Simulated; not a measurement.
# Cd2Cl2O2H2Ge2Au2Y2, PBEsol: a self-consistent calculation at fixed positions

Program: an electronic-structure code (development build), plane waves with its own PAW datasets. The cell is a stack of two films. It was generated, and needn't be a real material.

## Input

Lengths are in Å, energies in eV and positions fractional. Keys for the starting density, mixing and convergence are left out.

```yaml
crystal:
  lattice:
    - [3.998819, -0.05552, -0.052755]
    - [1.951325, 3.517102, -0.071312]
    - [-0.225506, -0.221792, 17.164495]
  atoms:
    - { symbol: Cd, position: [0.910366, 0.377284, 0.384251] }
    - { symbol: Cd, position: [0.250842, 0.706753, 0.139122] }
    - { symbol: Cl, position: [0.916754, 0.392772, 0.056458] }
    - { symbol: Cl, position: [0.267542, 0.695415, 0.304965] }
    - { symbol: O, position: [0.544253, 0.031197, 0.429551] }
    - { symbol: O, position: [0.565782, 0.003982, 0.18408] }
    - { symbol: H, position: [0.572378, 0.02571, 0.378492] }
    - { symbol: H, position: [0.59454, 0.037757, 0.140244] }
    - { symbol: Ge, position: [0.78612, 0.636631, 0.944095] }
    - { symbol: Ge, position: [0.128948, 0.968265, 0.689826] }
    - { symbol: Au, position: [0.806403, 0.652741, 0.654905] }
    - { symbol: Au, position: [0.10699, 0.980222, 0.905216] }
    - { symbol: "Y", position: [0.449207, 0.285656, 0.536476] }
    - { symbol: "Y", position: [0.478523, 0.317961, 0.798676] }
kpoints:
  mp_grid: { grid: [5, 5, 1], shift: [0.5, 0.5, 0.5] }
magnetization:
  spin_polarized: false
scf:
  occupations: { method: fermi_dirac, width: 0.0134 }
  lower_state_search: "off"
hamiltonian:
  pseudopotentials: { kind: paw }
  xc: pbesol
basis:
  ecutwfc: 420
```

## Result

- Free energy: -61755.2958 eV per cell, -4411.0926 eV per atom (its zero depends on the PAW datasets)
- Energy extrapolated to zero smearing: -61755.2939 eV per cell
- Valence electrons: 156
- k-points at the start of the run: 13
- Spin: not polarised

Electrons near each atom are the smooth valence density's integral over a sphere (radii in Å: Cd 1.40, Cl 1.28, O 0.95, H 0.66, Ge 1.40, Au 1.40, Y 1.40). The spheres may overlap, only waves up to 11 Å⁻¹ are summed, and the values aren't ionic charges.

| Atom | Electrons |
|---|---|
| Cd 1 | 18.71 |
| Cd 2 | 18.63 |
| Cl 3 | 6.34 |
| Cl 4 | 6.21 |
| O 5 | 5.95 |
| O 6 | 5.93 |
| H 7 | 1.31 |
| H 8 | 1.69 |
| Ge 9 | 13.45 |
| Ge 10 | 13.42 |
| Au 11 | 18.20 |
| Au 12 | 18.19 |
| Y 13 | 8.95 |
| Y 14 | 8.87 |

Long-wave Fourier components of the smooth valence density, as its integral over the cell times exp(-iG·r), in electrons:

| h k l | d, Å | Re | Im |
|---|---|---|---|
| 0 0 1 | 17.156 | 4.60 | 9.70 |
| 0 0 2 | 8.578 | -0.44 | 1.04 |
| 0 0 3 | 5.719 | 12.2 | -4.17 |
| 0 0 4 | 4.289 | -44.1 | 40.8 |
| 0 1 0 | 3.543 | -3.28 | 14.8 |
| 1 0 0 | 3.523 | 18.0 | -1.04 |
| 0 1 -1 | 3.488 | 7.54 | 9.17 |
| 1 0 -1 | 3.459 | 13.0 | -20.0 |
| 0 1 1 | 3.452 | 4.25 | 30.4 |
| 1 0 1 | 3.444 | -1.37 | -4.27 |
| 1 1 0 | 3.440 | 2.59 | -17.3 |
| 0 0 5 | 3.431 | -12.5 | 18.6 |
| 1 1 -1 | 3.397 | 13.1 | 1.07 |
| 1 1 1 | 3.350 | 19.9 | -4.87 |

This state isn't known to be the ground state.
